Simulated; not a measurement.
# SrF6Cr, a composed functional: a self-consistent calculation at fixed positions

Program: an electronic-structure code (development build), plane waves with its own PAW datasets. The cell is strained, with displaced atoms. It was generated, and needn't be a real material.

## Input

Lengths are in Å, energies in eV and positions fractional. Keys for the starting density, mixing and convergence are left out.

```yaml
crystal:
  lattice:
    - [3.500259, 2.07286, 2.172411]
    - [-3.609418, 2.081895, 2.333914]
    - [-0.046755, -4.166522, 2.263718]
  atoms:
    - { symbol: Sr, position: [0.496318, 0.500068, 0.51566] }
    - { symbol: F, position: [0.247207, 0.88145, 0.253478] }
    - { symbol: F, position: [0.260178, 0.271311, 0.873065] }
    - { symbol: F, position: [0.89091, 0.266478, 0.270813] }
    - { symbol: F, position: [0.723614, 0.111666, 0.735834] }
    - { symbol: F, position: [0.129188, 0.737796, 0.763891] }
    - { symbol: F, position: [0.718308, 0.742397, 0.094788] }
    - { symbol: Cr, position: [0.996482, 0.020905, 0.007032] }
kpoints:
  mp_grid: { grid: [3, 2, 2], shift: [0, 0, 0] }
magnetization:
  spin_polarized: false
scf:
  occupations: { method: fermi_dirac }
hamiltonian:
  pseudopotentials: { kind: paw }
  xc:
    exchange: pbe
    correlation: pbe
    exx: [{ coeff: 0.252, omega: 0.606 }, { coeff: 0.126 }]
basis:
  ecutwfc: 420
```

## Result

The hybrid ran on the mesh above. Its free energy and density were then corrected to a 4×4×4 mesh, by adding the change that a PBE run showed between the two meshes.

- Free energy: -11777.7301 eV per cell, -1472.2163 eV per atom (its zero depends on the PAW datasets)
- Valence electrons: 66
- k-points at the start of the run: 8
- Spin: not polarised

Electrons near each atom are the smooth valence density's integral over a sphere (radii in Å: Sr 1.40, F 0.96, Cr 1.40). The spheres may overlap, only waves up to 11 Å⁻¹ are summed, and the values aren't ionic charges.

| Atom | Electrons |
|---|---|
| Sr 1 | 7.92 |
| F 2 | 6.78 |
| F 3 | 6.77 |
| F 4 | 6.78 |
| F 5 | 6.78 |
| F 6 | 6.76 |
| F 7 | 6.76 |
| Cr 8 | 15.46 |

Long-wave Fourier components of the smooth valence density, as its integral over the cell times exp(-iG·r), in electrons:

| h k l | d, Å | Re | Im |
|---|---|---|---|
| 0 1 0 | 4.652 | 11.6 | -1.12 |
| 0 0 1 | 4.596 | 13.3 | 1.21 |
| 1 0 0 | 4.466 | 11.2 | -0.71 |
| 0 1 -1 | 3.596 | 10.6 | 2.14 |
| 1 0 -1 | 3.587 | 10.2 | 1.94 |
| 1 -1 0 | 3.552 | 9.88 | 2.79 |
| 0 1 1 | 3.019 | 15.7 | 0.05 |
| 1 1 0 | 2.970 | 16.0 | -0.88 |
| 1 0 1 | 2.921 | 15.5 | -2.11 |
| 1 -1 -1 | 2.851 | 13.1 | 1.20 |
| 1 1 -1 | 2.831 | 14.3 | 0.29 |
| 1 -1 1 | 2.772 | 12.8 | 1.14 |
| 0 2 0 | 2.326 | -6.60 | -0.88 |
| 0 0 2 | 2.298 | -6.00 | 0.43 |

This state isn't known to be the ground state.
